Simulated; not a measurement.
# Mo2Sn8, LDA: a self-consistent calculation at fixed positions

Program: an electronic-structure code (development build), plane waves with its own PAW datasets. The cell is a known structure type with other elements put in, at an estimated volume. It was generated, and needn't be a real material.

## Input

Lengths are in Å, energies in eV and positions fractional. Keys for the starting density, mixing and convergence are left out.

```yaml
crystal:
  lattice:
    - [5.85797336, 0.0, 0.0]
    - [2.92898619, -6.14078264, 0.0]
    - [2.26195135, 0.0, -6.00510021]
  atoms:
    - { symbol: Mo, position: [0.06241, 0.87518, 0.75] }
    - { symbol: Mo, position: [0.93759, 0.12482, 0.25] }
    - { symbol: Sn, position: [0.36236, 0.82282, 0.32203] }
    - { symbol: Sn, position: [0.81482, 0.82282, 0.17797] }
    - { symbol: Sn, position: [0.63764, 0.17718, 0.67797] }
    - { symbol: Sn, position: [0.18518, 0.17718, 0.82203] }
    - { symbol: Sn, position: [0.49503, 0.5577, 0.81004] }
    - { symbol: Sn, position: [0.94727, 0.5577, 0.68996] }
    - { symbol: Sn, position: [0.50497, 0.4423, 0.18996] }
    - { symbol: Sn, position: [0.05273, 0.4423, 0.31004] }
kpoints:
  mp_grid: { grid: [4, 3, 3], shift: [0.5, 0.5, 0.5] }
magnetization:
  spin_polarized: false
scf:
  occupations: { method: fermi_dirac, width: 0.1442 }
  lower_state_search: "off"
hamiltonian:
  pseudopotentials: { kind: paw }
  xc: lda
basis:
  ecutwfc: 420
```

## Result

- Free energy: -56712.9953 eV per cell, -5671.2995 eV per atom (its zero depends on the PAW datasets)
- Energy extrapolated to zero smearing: -56712.7601 eV per cell
- Valence electrons: 140
- k-points at the start of the run: 18
- Spin: not polarised

Electrons near each atom are the smooth valence density's integral over a sphere (radii in Å: Mo 1.40, Sn 1.40). The spheres may overlap, only waves up to 11 Å⁻¹ are summed, and the values aren't ionic charges.

| Atom | Electrons |
|---|---|
| Mo 1 | 12.87 |
| Mo 2 | 12.87 |
| Sn 3 | 12.70 |
| Sn 4 | 12.70 |
| Sn 5 | 12.70 |
| Sn 6 | 12.70 |
| Sn 7 | 12.79 |
| Sn 8 | 12.79 |
| Sn 9 | 12.79 |
| Sn 10 | 12.79 |

Long-wave Fourier components of the smooth valence density, as its integral over the cell times exp(-iG·r), in electrons:

| h k l | d, Å | Re | Im |
|---|---|---|---|
| 0 1 0 | 6.141 | -6.59 | 0.00 |
| 1 0 0 | 5.006 | 13.8 | 0.00 |
| 1 1 0 | 5.006 | 13.8 | 0.00 |
| 1 0 1 | 4.651 | -0.21 | 0.00 |
| 1 1 1 | 4.651 | 0.21 | 0.00 |
| 0 1 1 | 4.293 | 5.26 | 0.00 |
| 0 1 -1 | 4.293 | -5.26 | 0.00 |
| 1 1 -1 | 3.351 | 8.89 | 0.00 |
| 1 0 -1 | 3.351 | -8.89 | 0.00 |
| 1 2 0 | 3.280 | 9.60 | 0.00 |
| 1 -1 0 | 3.280 | 9.60 | 0.00 |
| 1 2 1 | 3.174 | -49.1 | 0.00 |
| 1 -1 1 | 3.174 | 49.1 | 0.00 |
| 0 2 0 | 3.070 | 4.56 | 0.00 |

This state isn't known to be the ground state.
